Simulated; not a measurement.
# Ba2CuWO6, PBE: a self-consistent calculation at fixed positions

Program: an electronic-structure code (development build), plane waves with its own PAW datasets. The cell is a slab in vacuum. It was generated, and needn't be a real material.

## Input

Lengths are in Å, energies in eV and positions fractional. Keys for the starting density, mixing and convergence are left out.

```yaml
crystal:
  lattice:
    - [5.976777, 0.0, 0.0]
    - [2.700537, -4.994595, 0.0]
    - [0.0, 0.0, 14.949271]
  atoms:
    - { symbol: Ba, position: [0.991765, 0.0513, 0.196131] }
    - { symbol: Ba, position: [0.697105, 0.718757, 0.03501] }
    - { symbol: Cu, position: [0.658812, 0.734179, 0.278013] }
    - { symbol: W, position: [0.363225, 0.37583, 0.12064] }
    - { symbol: O, position: [0.179993, 0.238503, 0.035078] }
    - { symbol: O, position: [0.1999, 0.715877, 0.046448] }
    - { symbol: O, position: [0.49234, 0.546615, 0.19896] }
    - { symbol: O, position: [0.486543, 0.064363, 0.199075] }
    - { symbol: O, position: [0.653996, 0.234616, 0.051399] }
    - { symbol: O, position: [0.030306, 0.549828, 0.193016] }
kpoints:
  mp_grid: { grid: [4, 4, 1], shift: [0.0, 0.5, 0.0] }
magnetization:
  spin_polarized: false
scf:
  occupations: { method: fermi_dirac }
  lower_state_search: "off"
hamiltonian:
  pseudopotentials: { kind: paw }
  xc: pbe
basis:
  ecutwfc: 420
```

## Result

- Free energy: -32316.9027 eV per cell, -3231.6903 eV per atom (its zero depends on the PAW datasets)
- Energy extrapolated to zero smearing: -32316.7879 eV per cell
- Valence electrons: 89
- k-points at the start of the run: 8
- Spin: not polarised

Electrons near each atom are the smooth valence density's integral over a sphere (radii in Å: Ba 1.40, Cu 1.40, W 1.40, O 0.95). The spheres may overlap, only waves up to 11 Å⁻¹ are summed, and the values aren't ionic charges.

| Atom | Electrons |
|---|---|
| Ba 1 | 7.34 |
| Ba 2 | 7.31 |
| Cu 3 | 18.20 |
| W 4 | 13.16 |
| O 5 | 5.51 |
| O 6 | 5.54 |
| O 7 | 5.68 |
| O 8 | 5.66 |
| O 9 | 5.70 |
| O 10 | 5.59 |

Long-wave Fourier components of the smooth valence density, as its integral over the cell times exp(-iG·r), in electrons:

| h k l | d, Å | Re | Im |
|---|---|---|---|
| 0 0 1 | 14.949 | 42.1 | -60.6 |
| 0 0 2 | 7.475 | -14.1 | -34.7 |
| 1 0 0 | 5.258 | -16.5 | 5.06 |
| 1 1 0 | 4.997 | -13.8 | 1.81 |
| 0 1 0 | 4.995 | -10.1 | 9.11 |
| 0 0 3 | 4.983 | -1.47 | 3.02 |
| 1 0 1 | 4.960 | 3.66 | 5.03 |
| 1 0 -1 | 4.960 | -11.1 | -22.1 |
| 1 1 1 | 4.740 | -0.37 | 21.9 |
| 1 1 -1 | 4.740 | 2.21 | -1.78 |
| 0 1 1 | 4.737 | 4.46 | -1.30 |
| 0 1 -1 | 4.737 | -16.9 | -14.6 |
| 1 0 2 | 4.300 | -5.06 | -9.29 |
| 1 0 -2 | 4.300 | 20.3 | -15.8 |

This state isn't known to be the ground state.
